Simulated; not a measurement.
# CeSi2Ir2, a composed functional: a self-consistent calculation at fixed positions

Program: an electronic-structure code (development build), plane waves with its own PAW datasets. The cell is a crystal's, with a point defect. It was generated, and needn't be a real material.

## Input

Lengths are in Å, energies in eV and positions fractional. Keys for the starting density, mixing and convergence are left out.

```yaml
crystal:
  lattice:
    - [-0.023888, 4.115978, -0.020197]
    - [4.121321, -0.023888, 0.029101]
    - [2.012522, 2.071166, -5.095858]
  atoms:
    - { symbol: Ce, position: [0.039031, 0.031647, 0.996249] }
    - { symbol: Si, position: [0.768528, 0.333917, 0.494428] }
    - { symbol: Ir, position: [0.240906, 0.763233, 0.496061] }
    - { symbol: Si, position: [0.366781, 0.392869, 0.24723] }
    - { symbol: Ir, position: [0.628939, 0.635053, 0.722414] }
kpoints:
  mp_grid: { grid: [5, 5, 4], shift: [0.0, 0.0, 0.0] }
magnetization:
  spin_polarized: false
scf:
  occupations: { method: fermi_dirac, width: 0.0117 }
  lower_state_search: "off"
hamiltonian:
  pseudopotentials: { kind: paw }
  xc: { exchange: slater, correlation: none }
basis:
  ecutwfc: 420
```

## Result

- Free energy: -30293.3175 eV per cell, -6058.6635 eV per atom (its zero depends on the PAW datasets)
- Energy extrapolated to zero smearing: -30293.3164 eV per cell
- Valence electrons: 54
- k-points at the start of the run: 51
- Spin: not polarised

Electrons near each atom are the smooth valence density's integral over a sphere (radii in Å: Ce 1.40, Si 1.40, Ir 1.40). The spheres may overlap, only waves up to 11 Å⁻¹ are summed, and the values aren't ionic charges.

| Atom | Electrons |
|---|---|
| Ce 1 | 9.32 |
| Si 2 | 4.26 |
| Ir 3 | 16.47 |
| Si 4 | 3.79 |
| Ir 5 | 16.63 |

Long-wave Fourier components of the smooth valence density, as its integral over the cell times exp(-iG·r), in electrons:

| h k l | d, Å | Re | Im |
|---|---|---|---|
| 0 0 1 | 5.100 | -10.5 | 10.9 |
| 0 1 0 | 3.840 | -3.12 | 17.1 |
| 1 0 1 | 3.829 | -3.47 | 0.27 |
| 1 0 0 | 3.804 | -2.44 | -4.42 |
| 0 1 1 | 3.802 | -2.23 | -19.5 |
| 1 -1 0 | 2.929 | 4.40 | -1.49 |
| 1 1 1 | 2.895 | 3.91 | -0.30 |
| 0 1 -1 | 2.641 | 10.6 | -4.75 |
| 1 0 2 | 2.634 | 12.6 | -11.9 |
| 1 0 -1 | 2.609 | 10.5 | 11.2 |
| 0 1 2 | 2.605 | 11.3 | 3.77 |
| 1 -1 1 | 2.559 | 10.3 | 9.09 |
| 0 0 2 | 2.550 | 3.62 | -2.21 |
| 1 -1 -1 | 2.522 | 10.4 | -6.61 |

This state isn't known to be the ground state.
